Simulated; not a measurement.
# AgAsSe2, PBE0: a self-consistent calculation at fixed positions

Program: an electronic-structure code (development build), plane waves with its own PAW datasets. The cell is strained, with displaced atoms. It was generated, and needn't be a real material.

## Input

Lengths are in Å, energies in eV and positions fractional. Keys for the starting density, mixing and convergence are left out.

```yaml
crystal:
  lattice:
    - [3.849436, 0.028633, -0.04624]
    - [-1.899921, 3.308829, 0.000879]
    - [-1.996672, 1.048842, 6.540807]
  atoms:
    - { symbol: Ag, position: [0.682292, 0.577412, 0.526287] }
    - { symbol: As, position: [0.008286, 0.999764, 0.967432] }
    - { symbol: Se, position: [0.211873, 0.73049, 0.798006] }
    - { symbol: Se, position: [0.801273, 0.248932, 0.248873] }
kpoints:
  mp_grid: { grid: [3, 3, 2], shift: [0, 0, 0] }
magnetization:
  spin_polarized: false
scf:
  occupations: { method: fermi_dirac }
hamiltonian:
  pseudopotentials: { kind: paw }
  xc: pbe0
basis:
  ecutwfc: 420
```

## Result

The hybrid ran on the mesh above. Its free energy and density were then corrected to a 6×6×3 mesh, by adding the change that a PBE run showed between the two meshes.

- Free energy: -23390.1304 eV per cell, -5847.5326 eV per atom (its zero depends on the PAW datasets)
- Valence electrons: 66
- k-points at the start of the run: 10
- Spin: not polarised

Electrons near each atom are the smooth valence density's integral over a sphere (radii in Å: Ag 1.40, As 1.40, Se 1.40). The spheres may overlap, only waves up to 11 Å⁻¹ are summed, and the values aren't ionic charges.

| Atom | Electrons |
|---|---|
| Ag 1 | 18.15 |
| As 2 | 13.97 |
| Se 3 | 15.44 |
| Se 4 | 14.92 |

Long-wave Fourier components of the smooth valence density, as the integral over the cell of the density times exp(-iG·r), in electrons:

| h k l | d, Å | Re | Im |
|---|---|---|---|
| 0 0 1 | 6.523 | 0.61 | 4.80 |
| 1 0 0 | 3.288 | 11.3 | 11.5 |
| 0 1 0 | 3.283 | -2.68 | 6.24 |
| 1 -1 -1 | 3.271 | -10.1 | 3.40 |
| 0 0 2 | 3.262 | 1.35 | 6.08 |
| 1 0 -1 | 3.198 | -3.04 | -15.8 |
| 0 1 1 | 3.134 | -1.84 | -4.01 |
| 1 -1 0 | 3.121 | -1.19 | -6.27 |
| 0 1 -1 | 2.766 | 40.1 | -1.43 |
| 1 -1 -2 | 2.759 | 37.0 | -4.63 |
| 1 0 1 | 2.730 | 32.0 | -13.8 |
| 1 0 -2 | 2.581 | -10.2 | 1.49 |
| 0 1 2 | 2.517 | -4.06 | 12.6 |
| 1 -1 1 | 2.510 | 2.54 | 9.04 |

This state isn't known to be the ground state.
